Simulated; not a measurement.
# Ba2Ga2H2Sn2, PBE: a self-consistent calculation at fixed positions

Program: an electronic-structure code (development build), plane waves with its own PAW datasets. The cell is strained, with displaced atoms. It was generated, and needn't be a real material.

## Input

Lengths are in Å, energies in eV and positions fractional. Keys for the starting density, mixing and convergence are left out.

```yaml
crystal:
  lattice:
    - [4.60312, 0.16861, -5.334368]
    - [-2.224936, 4.041274, -0.059716]
    - [4.555058, -0.019403, 5.29301]
  atoms:
    - { symbol: Ba, position: [0.01539, 0.035319, 0.999694] }
    - { symbol: Ba, position: [0.495964, 0.989348, 0.514417] }
    - { symbol: Ga, position: [0.041213, 0.307926, 0.585274] }
    - { symbol: Ga, position: [0.575248, 0.359808, 0.106454] }
    - { symbol: H, position: [0.405567, 0.310507, 0.276585] }
    - { symbol: H, position: [0.899112, 0.34369, 0.766131] }
    - { symbol: Sn, position: [0.43666, 0.681621, 0.891075] }
    - { symbol: Sn, position: [0.930992, 0.643844, 0.390331] }
kpoints:
  mp_grid: { grid: [3, 5, 3], shift: [0.5, 0.0, 0.5] }
magnetization:
  spin_polarized: false
scf:
  occupations: { method: fermi_dirac }
  lower_state_search: "off"
hamiltonian:
  pseudopotentials: { kind: paw }
  xc: pbe
basis:
  ecutwfc: 420
```

## Result

- Free energy: -31548.9275 eV per cell, -3943.6159 eV per atom (its zero depends on the PAW datasets)
- Energy extrapolated to zero smearing: -31548.9148 eV per cell
- Valence electrons: 76
- k-points at the start of the run: 23
- Spin: not polarised

Electrons near each atom are the smooth valence density's integral over a sphere (radii in Å: Ba 1.40, Ga 1.40, H 0.66, Sn 1.40). The spheres may overlap, only waves up to 11 Å⁻¹ are summed, and the values aren't ionic charges.

| Atom | Electrons |
|---|---|
| Ba 1 | 7.36 |
| Ba 2 | 7.37 |
| Ga 3 | 12.07 |
| Ga 4 | 12.03 |
| H 5 | 0.64 |
| H 6 | 0.66 |
| Sn 7 | 12.31 |
| Sn 8 | 12.41 |

Long-wave Fourier components of the smooth valence density, as its integral over the cell times exp(-iG·r), in electrons:

| h k l | d, Å | Re | Im |
|---|---|---|---|
| 1 0 0 | 6.515 | 0.64 | 1.84 |
| 0 0 1 | 6.363 | -0.88 | -0.63 |
| 1 0 -1 | 5.311 | -29.5 | -0.33 |
| 0 1 -1 | 4.267 | 0.38 | -2.38 |
| 1 -1 0 | 4.189 | -1.02 | 1.18 |
| 0 1 0 | 4.075 | -11.4 | -2.77 |
| 1 0 1 | 4.046 | -11.2 | -0.64 |
| 1 -1 1 | 3.938 | -10.3 | -3.04 |
| 1 1 -1 | 3.289 | 16.3 | 0.10 |
| 2 0 -1 | 3.273 | -0.34 | -4.66 |
| 2 0 0 | 3.257 | 33.9 | 1.39 |
| 1 0 -2 | 3.215 | 0.56 | -1.34 |
| 0 0 2 | 3.181 | 16.0 | -0.76 |
| 1 -1 -1 | 3.180 | 33.3 | 0.22 |

This state isn't known to be the ground state.
